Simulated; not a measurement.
# Gd2Cu2Ga6, r2SCAN: a self-consistent calculation at fixed positions

Program: an electronic-structure code (development build), plane waves with its own PAW datasets. The cell is strained, with displaced atoms. It was generated, and needn't be a real material.

## Input

Lengths are in Å, energies in eV and positions fractional. Keys for the starting density, mixing and convergence are left out.

```yaml
crystal:
  lattice:
    - [0.112401, 8.591434, 0.144931]
    - [4.162349, 0.0562, 0.040612]
    - [2.05735, 2.083308, -5.316584]
  atoms:
    - { symbol: Gd, position: [0.057436, 0.126583, 0.749239] }
    - { symbol: Gd, position: [0.565824, 0.109061, 0.772484] }
    - { symbol: Cu, position: [0.251128, 0.516582, 0.968844] }
    - { symbol: Cu, position: [0.744286, 0.517876, 0.984254] }
    - { symbol: Ga, position: [0.443405, 0.396282, 0.268625] }
    - { symbol: Ga, position: [0.928593, 0.351691, 0.26735] }
    - { symbol: Ga, position: [0.181714, 0.864583, 0.260162] }
    - { symbol: Ga, position: [0.696799, 0.879613, 0.261626] }
    - { symbol: Ga, position: [0.368964, 0.73776, 0.52309] }
    - { symbol: Ga, position: [0.869377, 0.727081, 0.527158] }
kpoints:
  mp_grid: { grid: [3, 5, 4], shift: [0.5, 0.5, 0.5] }
magnetization:
  spin_polarized: false
scf:
  occupations: { method: fermi_dirac }
  lower_state_search: standard
hamiltonian:
  pseudopotentials: { kind: paw }
  xc: r2scan
basis:
  ecutwfc: 500
```

## Result

- Free energy: -54685.2361 eV per cell, -5468.5236 eV per atom (its zero depends on the PAW datasets)
- Energy extrapolated to zero smearing: -54685.0887 eV per cell
- Valence electrons: 152
- k-points at the start of the run: 30
- Spin: not polarised

Electrons near each atom are the smooth valence density's integral over a sphere (radii in Å: Gd 1.40, Cu 1.40, Ga 1.40). The spheres may overlap, only waves up to 11 Å⁻¹ are summed, and the values aren't ionic charges.

| Atom | Electrons |
|---|---|
| Gd 1 | 15.77 |
| Gd 2 | 15.75 |
| Cu 3 | 18.59 |
| Cu 4 | 18.71 |
| Ga 5 | 12.14 |
| Ga 6 | 12.14 |
| Ga 7 | 12.11 |
| Ga 8 | 12.13 |
| Ga 9 | 12.31 |
| Ga 10 | 12.39 |

Long-wave Fourier components of the smooth valence density, as its integral over the cell times exp(-iG·r), in electrons:

| h k l | d, Å | Re | Im |
|---|---|---|---|
| 1 0 0 | 8.066 | 0.19 | 2.24 |
| 1 0 1 | 5.410 | -0.45 | 0.91 |
| 0 0 1 | 5.370 | 9.70 | -7.29 |
| 2 0 0 | 4.033 | -16.2 | 2.52 |
| 2 0 1 | 3.941 | -14.8 | -9.62 |
| 0 1 0 | 3.905 | -15.7 | 7.28 |
| 1 0 -1 | 3.895 | -4.31 | 0.90 |
| 0 1 1 | 3.856 | -13.9 | -3.84 |
| 1 1 1 | 3.706 | -1.09 | -3.02 |
| 1 -1 0 | 3.654 | 0.31 | 3.24 |
| 1 1 0 | 3.390 | 3.59 | -0.48 |
| 1 -1 -1 | 3.289 | 0.86 | 0.78 |
| 2 1 1 | 3.027 | 32.8 | 5.10 |
| 2 -1 0 | 2.949 | 31.1 | 3.09 |

This state isn't known to be the ground state.
